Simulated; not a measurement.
# Ca2Ti2Si2O10, r2SCAN: a self-consistent calculation at fixed positions

Program: an electronic-structure code (development build), plane waves with its own PAW datasets. The cell matches entry 9001330 of the Crystallography Open Database, at 1.022 times its volume per atom.

## Input

Lengths are in Å, energies in eV and positions fractional. Keys for the starting density, mixing and convergence are left out.

```yaml
crystal:
  lattice:
    - [3.28882656, 4.37016049, 0.0]
    - [3.28882656, -4.37016049, 0.0]
    - [2.87740594, 0.0, -6.49017939]
  atoms:
    - { symbol: Ca, position: [0.1669, 0.8331, 0.25], spin: 0.0 }
    - { symbol: Ca, position: [0.8331, 0.1669, 0.75], spin: 0.0 }
    - { symbol: Ti, position: [0.5, 0.5, 0.0], spin: 1.0 }
    - { symbol: Ti, position: [0.5, 0.5, 0.5], spin: 1.0 }
    - { symbol: Si, position: [0.1835, 0.8165, 0.75], spin: 0.0 }
    - { symbol: Si, position: [0.8165, 0.1835, 0.25], spin: 0.0 }
    - { symbol: O, position: [0.5725, 0.4275, 0.75], spin: 0.0 }
    - { symbol: O, position: [0.4275, 0.5725, 0.25], spin: 0.0 }
    - { symbol: O, position: [0.2545, 0.1209, 0.5885], spin: 0.0 }
    - { symbol: O, position: [0.8791, 0.7455, 0.9115], spin: 0.0 }
    - { symbol: O, position: [0.7455, 0.8791, 0.4115], spin: 0.0 }
    - { symbol: O, position: [0.1209, 0.2545, 0.0885], spin: 0.0 }
    - { symbol: O, position: [0.3938, 0.813, 0.8814], spin: 0.0 }
    - { symbol: O, position: [0.187, 0.6062, 0.6186], spin: 0.0 }
    - { symbol: O, position: [0.6062, 0.187, 0.1186], spin: 0.0 }
    - { symbol: O, position: [0.813, 0.3938, 0.3814], spin: 0.0 }
kpoints:
  mp_grid: { grid: [4, 4, 3], shift: [0.0, 0.0, 0.0] }
magnetization:
  spin_polarized: true
scf:
  occupations: { method: fermi_dirac }
hamiltonian:
  pseudopotentials: { kind: paw }
  xc: r2scan
basis:
  ecutwfc: 500
```

## Result

- Free energy: -15643.1835 eV per cell, -977.6990 eV per atom (its zero depends on the PAW datasets)
- Energy extrapolated to zero smearing: -15643.1835 eV per cell
- Valence electrons: 112
- k-points at the start of the run: 17
- Spin: collinear, with every site's spin moment under 0.01 μB

Electrons near each atom are the smooth valence density's integral over a sphere (radii in Å: Ca 1.40, Ti 1.40, Si 1.40, O 0.95). The spheres may overlap, only waves up to 11 Å⁻¹ are summed, and the values aren't ionic charges.

| Atom | Electrons |
|---|---|
| Ca 1 | 8.49 |
| Ca 2 | 8.49 |
| Ti 3 | 11.90 |
| Ti 4 | 11.90 |
| Si 5 | 6.86 |
| Si 6 | 6.86 |
| O 7 | 5.80 |
| O 8 | 5.80 |
| O 9 | 5.87 |
| O 10 | 5.87 |
| O 11 | 5.87 |
| O 12 | 5.87 |
| O 13 | 5.88 |
| O 14 | 5.88 |
| O 15 | 5.88 |
| O 16 | 5.88 |

Long-wave Fourier components of the smooth valence density, as its integral over the cell times exp(-iG·r), in electrons:

| h k l | d, Å | Re | Im |
|---|---|---|---|
| 0 1 0 | 4.954 | -16.1 | 0.00 |
| 1 0 0 | 4.954 | -16.1 | 0.00 |
| 0 1 1 | 4.783 | 3.14 | 0.00 |
| 1 0 1 | 4.783 | -3.14 | 0.00 |
| 1 -1 0 | 4.370 | 10.3 | 0.00 |
| 1 -1 1 | 3.625 | 0.22 | 0.00 |
| 1 -1 -1 | 3.625 | -0.22 | 0.00 |
| 0 1 -1 | 3.425 | 1.24 | 0.00 |
| 1 0 -1 | 3.425 | -1.24 | 0.00 |
| 0 1 2 | 3.259 | -28.0 | 0.00 |
| 1 0 2 | 3.259 | -28.0 | 0.00 |
| 0 0 2 | 3.245 | 1.13 | 0.00 |
| 1 1 0 | 3.007 | 28.3 | 0.00 |
| 1 1 2 | 2.857 | -6.98 | 0.00 |

This state isn't known to be the ground state.
